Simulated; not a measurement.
# Mg2Mo2N5, PBE: a self-consistent calculation at fixed positions

Program: an electronic-structure code (development build), plane waves with its own PAW datasets. The cell is a crystal's, with a point defect. It was generated, and needn't be a real material.

## Input

Lengths are in Å, energies in eV and positions fractional. Keys for the starting density, mixing and convergence are left out.

```yaml
crystal:
  lattice:
    - [2.97548, 0.006247, 0.048938]
    - [-1.482325, 2.536427, -0.017952]
    - [0.177376, 0.027272, 11.036176]
  atoms:
    - { symbol: Mg, position: [0.043088, 0.042119, 0.995611] }
    - { symbol: Mg, position: [0.982974, 0.005154, 0.510932] }
    - { symbol: Mo, position: [0.322897, 0.600173, 0.743085] }
    - { symbol: Mo, position: [0.715622, 0.355987, 0.251884] }
    - { symbol: "N", position: [0.378965, 0.663492, 0.130313] }
    - { symbol: "N", position: [0.647766, 0.300392, 0.644769] }
    - { symbol: "N", position: [0.289372, 0.650412, 0.369399] }
    - { symbol: "N", position: [0.626047, 0.30828, 0.86186] }
    - { symbol: "N", position: [0.655126, 0.300977, 0.065345] }
kpoints:
  mp_grid: { grid: [7, 7, 2], shift: [0.0, 0.0, 0.5] }
magnetization:
  spin_polarized: false
scf:
  occupations: { method: fermi_dirac }
  lower_state_search: "off"
hamiltonian:
  pseudopotentials: { kind: paw }
  xc: pbe
basis:
  ecutwfc: 420
```

## Result

- Free energy: -15677.0910 eV per cell, -1741.8990 eV per atom (its zero depends on the PAW datasets)
- Energy extrapolated to zero smearing: -15677.0640 eV per cell
- Valence electrons: 73
- k-points at the start of the run: 49
- Spin: not polarised

Electrons near each atom are the smooth valence density's integral over a sphere (radii in Å: Mg 1.40, Mo 1.40, N 1.02). The spheres may overlap, only waves up to 11 Å⁻¹ are summed, and the values aren't ionic charges.

| Atom | Electrons |
|---|---|
| Mg 1 | 10.81 |
| Mg 2 | 9.33 |
| Mo 3 | 13.42 |
| Mo 4 | 13.26 |
| N 5 | 4.96 |
| N 6 | 5.17 |
| N 7 | 4.96 |
| N 8 | 4.97 |
| N 9 | 5.18 |

Long-wave Fourier components of the smooth valence density, as its integral over the cell times exp(-iG·r), in electrons:

| h k l | d, Å | Re | Im |
|---|---|---|---|
| 0 0 1 | 11.032 | 3.91 | -0.56 |
| 0 0 2 | 5.516 | -4.86 | -4.50 |
| 0 0 3 | 3.677 | 3.34 | -2.59 |
| 0 0 4 | 2.758 | 15.1 | -2.91 |
| 1 0 0 | 2.571 | 0.45 | 1.49 |
| 1 -1 0 | 2.562 | 0.72 | -0.23 |
| 0 1 0 | 2.539 | -2.14 | -6.80 |
| 1 0 1 | 2.521 | 3.08 | -0.75 |
| 1 -1 1 | 2.510 | -4.69 | 0.58 |
| 1 0 -1 | 2.487 | -8.25 | 1.50 |
| 1 -1 -1 | 2.482 | 3.99 | -6.92 |
| 0 1 1 | 2.478 | -2.52 | -3.58 |
| 0 1 -1 | 2.472 | 1.12 | -4.75 |
| 1 0 2 | 2.358 | 18.1 | 1.14 |

This state isn't known to be the ground state.
